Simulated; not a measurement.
# B2Se3Lu, revPBE: a self-consistent calculation at fixed positions

Program: an electronic-structure code (development build), plane waves with its own PAW datasets. The cell is a known structure type with other elements put in, then strained and with its atoms displaced. It was generated, and needn't be a real material.

## Input

Lengths are in Å, energies in eV and positions fractional. Keys for the starting density, mixing and convergence are left out.

```yaml
crystal:
  lattice:
    - [6.057722, -0.061468, -0.000249]
    - [-3.082094, 5.236392, -0.070197]
    - [-0.00014, -0.045609, 3.355081]
  atoms:
    - { symbol: B, position: [0.321564, 0.664016, 0.972493] }
    - { symbol: B, position: [0.65632, 0.333996, 0.001905] }
    - { symbol: Se, position: [0.497842, 0.989765, 0.491359] }
    - { symbol: Se, position: [0.473221, 0.501493, 0.502239] }
    - { symbol: Se, position: [0.995234, 0.497783, 0.482545] }
    - { symbol: Lu, position: [0.997152, 0.974566, 0.985794] }
kpoints:
  mp_grid: { grid: [4, 4, 5], shift: [0.5, 0.0, 0.5] }
magnetization:
  spin_polarized: false
scf:
  occupations: { method: fermi_dirac }
  lower_state_search: "off"
hamiltonian:
  pseudopotentials: { kind: paw }
  xc: revpbe
basis:
  ecutwfc: 420
```

## Result

- Free energy: -31470.5441 eV per cell, -5245.0907 eV per atom (its zero depends on the PAW datasets)
- Energy extrapolated to zero smearing: -31470.4975 eV per cell
- Valence electrons: 79
- k-points at the start of the run: 40
- Spin: not polarised

Electrons near each atom are the smooth valence density's integral over a sphere (radii in Å: B 1.15, Se 1.40, Lu 1.40). The spheres may overlap, only waves up to 11 Å⁻¹ are summed, and the values aren't ionic charges.

| Atom | Electrons |
|---|---|
| B 1 | 2.54 |
| B 2 | 2.37 |
| Se 3 | 15.00 |
| Se 4 | 15.01 |
| Se 5 | 15.03 |
| Lu 6 | 22.61 |

Long-wave Fourier components of the smooth valence density, as its integral over the cell times exp(-iG·r), in electrons:

| h k l | d, Å | Re | Im |
|---|---|---|---|
| 1 -1 0 | 5.282 | 4.95 | -0.30 |
| 0 1 0 | 5.203 | 4.98 | 4.22 |
| 1 0 0 | 5.189 | 5.52 | -1.85 |
| 0 0 1 | 3.354 | -13.8 | 0.12 |
| 1 -2 0 | 3.037 | 8.39 | -5.74 |
| 2 -1 0 | 3.028 | 9.39 | -6.42 |
| 1 1 0 | 2.984 | 8.40 | 3.63 |
| 0 1 -1 | 2.855 | 25.8 | 0.21 |
| 1 -1 1 | 2.849 | 25.6 | -1.42 |
| 1 0 -1 | 2.835 | 25.3 | 1.14 |
| 1 -1 -1 | 2.814 | 25.4 | -7.78 |
| 1 0 1 | 2.799 | 25.5 | 2.41 |
| 0 1 1 | 2.785 | 24.7 | 3.72 |
| 2 -2 0 | 2.641 | 43.3 | -1.86 |

This state isn't known to be the ground state.
